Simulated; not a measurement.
# La2Re8Pb, a composed functional: a self-consistent calculation at fixed positions

Program: an electronic-structure code (development build), plane waves with its own PAW datasets. The cell is a crystal's, with a point defect. It was generated, and needn't be a real material.

## Input

Lengths are in Å, energies in eV and positions fractional. Keys for the starting density, mixing and convergence are left out.

```yaml
crystal:
  lattice:
    - [8.39566, 0.203034, 0.288504]
    - [0.10762, 4.186169, -0.058903]
    - [0.263104, -0.101342, 7.811632]
  atoms:
    - { symbol: La, position: [0.247151, 0.971722, 0.421173] }
    - { symbol: La, position: [0.757486, 0.967724, 0.600029] }
    - { symbol: Re, position: [0.983515, 0.035146, 0.016404] }
    - { symbol: Re, position: [0.491849, 0.931467, 0.999945] }
    - { symbol: Re, position: [0.247562, 0.504845, 0.009857] }
    - { symbol: Re, position: [0.746112, 0.51326, 0.973407] }
    - { symbol: Pb, position: [0.245279, 0.990858, 0.805387] }
    - { symbol: Re, position: [0.076399, 0.510014, 0.698838] }
    - { symbol: Re, position: [0.458002, 0.498659, 0.699888] }
    - { symbol: Re, position: [0.544717, 0.505039, 0.30882] }
    - { symbol: Re, position: [0.933663, 0.522326, 0.278184] }
kpoints:
  mp_grid: { grid: [2, 4, 3], shift: [0.0, 0.0, 0.0] }
magnetization:
  spin_polarized: false
scf:
  occupations: { method: fermi_dirac }
  lower_state_search: "off"
hamiltonian:
  pseudopotentials: { kind: paw }
  xc: { exchange: r2scan, correlation: pbe }
basis:
  ecutwfc: 500
```

## Result

- Free energy: -111455.5536 eV per cell, -10132.3231 eV per atom (its zero depends on the PAW datasets)
- Energy extrapolated to zero smearing: -111455.2758 eV per cell
- Valence electrons: 156
- k-points at the start of the run: 14
- Spin: not polarised

Electrons near each atom are the smooth valence density's integral over a sphere (radii in Å: La 1.40, Re 1.40, Pb 1.40). The spheres may overlap, only waves up to 11 Å⁻¹ are summed, and the values aren't ionic charges.

| Atom | Electrons |
|---|---|
| La 1 | 8.17 |
| La 2 | 8.09 |
| Re 3 | 13.25 |
| Re 4 | 13.30 |
| Re 5 | 13.46 |
| Re 6 | 13.17 |
| Pb 7 | 12.70 |
| Re 8 | 13.38 |
| Re 9 | 13.29 |
| Re 10 | 13.05 |
| Re 11 | 13.10 |

Long-wave Fourier components of the smooth valence density, as its integral over the cell times exp(-iG·r), in electrons:

| h k l | d, Å | Re | Im |
|---|---|---|---|
| 1 0 0 | 8.373 | -0.93 | -12.6 |
| 0 0 1 | 7.795 | 27.0 | 12.6 |
| 1 0 1 | 5.913 | 18.6 | -3.99 |
| 1 0 -1 | 5.519 | -14.3 | -0.22 |
| 2 0 0 | 4.186 | 9.49 | 1.00 |
| 0 1 0 | 4.181 | -22.5 | 8.84 |
| 0 0 2 | 3.898 | 4.21 | 3.47 |
| 1 1 0 | 3.820 | 2.65 | -13.0 |
| 2 0 1 | 3.799 | 3.00 | -8.53 |
| 0 1 -1 | 3.731 | 4.63 | -6.00 |
| 1 -1 0 | 3.666 | 2.67 | -3.21 |
| 0 1 1 | 3.640 | 4.88 | 7.94 |
| 1 0 2 | 3.631 | 2.35 | 0.40 |
| 2 0 -1 | 3.587 | -8.54 | 15.1 |

This state isn't known to be the ground state.
